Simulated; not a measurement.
# O4Ag2Cu2, r2SCAN: a self-consistent calculation at fixed positions

Program: an electronic-structure code (development build), plane waves with its own PAW datasets. The cell matches entry 1509289 of the Crystallography Open Database, at 1.048 times its volume per atom.

## Input

Lengths are in Å, energies in eV and positions fractional. Keys for the starting density, mixing and convergence are left out.

```yaml
crystal:
  lattice:
    - [6.17228434, 0.0, 0.0]
    - [4.92853187, -1.42674899, -5.67466957]
    - [4.92853187, 1.42674899, -5.67466957]
  atoms:
    - { symbol: O, position: [0.4952, 0.6505, 0.6505] }
    - { symbol: O, position: [0.9952, 0.1505, 0.1505] }
    - { symbol: O, position: [0.0048, 0.8495, 0.8495] }
    - { symbol: O, position: [0.5048, 0.3495, 0.3495] }
    - { symbol: Ag, position: [0.0, 0.0, 0.0] }
    - { symbol: Ag, position: [0.5, 0.5, 0.5] }
    - { symbol: Cu, position: [0.25, 0.25, 0.25] }
    - { symbol: Cu, position: [0.75, 0.75, 0.75] }
kpoints:
  mp_grid: { grid: [4, 6, 6], shift: [0.0, 0.5, 0.5] }
magnetization:
  spin_polarized: true
scf:
  occupations: { method: fermi_dirac, width: 0.0467 }
hamiltonian:
  pseudopotentials: { kind: paw }
  xc: r2scan
basis:
  ecutwfc: 500
```

## Result

- Free energy: -30737.9598 eV per cell, -3842.2450 eV per atom (its zero depends on the PAW datasets)
- Energy extrapolated to zero smearing: -30737.9563 eV per cell
- Valence electrons: 100
- k-points at the start of the run: 45
- Spin: collinear, with every site's spin moment under 0.01 μB

Electrons near each atom are the smooth valence density's integral over a sphere (radii in Å: O 0.95, Ag 1.40, Cu 1.40). The spheres may overlap, only waves up to 11 Å⁻¹ are summed, and the values aren't ionic charges.

| Atom | Electrons |
|---|---|
| O 1 | 5.60 |
| O 2 | 5.60 |
| O 3 | 5.60 |
| O 4 | 5.60 |
| Ag 5 | 17.91 |
| Ag 6 | 17.91 |
| Cu 7 | 19.29 |
| Cu 8 | 19.29 |

Long-wave Fourier components of the smooth valence density, as its integral over the cell times exp(-iG·r), in electrons:

| h k l | d, Å | Re | Im |
|---|---|---|---|
| 0 1 1 | 5.675 | -8.24 | 0.00 |
| 2 2 2 | 3.015 | -18.2 | 0.00 |
| 2 1 1 | 2.935 | 48.8 | 0.00 |
| 0 2 2 | 2.837 | 38.6 | 0.00 |
| 1 1 0 | 2.566 | 5.14 | 0.00 |
| 1 0 1 | 2.566 | 5.14 | 0.00 |
| 1 1 2 | 2.467 | 33.2 | 0.00 |
| 1 2 1 | 2.467 | 33.2 | 0.00 |
| 2 3 3 | 2.454 | 59.3 | 0.00 |
| 2 0 0 | 2.330 | 9.33 | 0.00 |
| 1 0 -1 | 2.228 | 51.6 | 0.00 |
| 1 -1 0 | 2.228 | 51.6 | 0.00 |
| 1 2 3 | 2.046 | -5.85 | 0.00 |
| 1 3 2 | 2.046 | -5.85 | 0.00 |

This state isn't known to be the ground state.
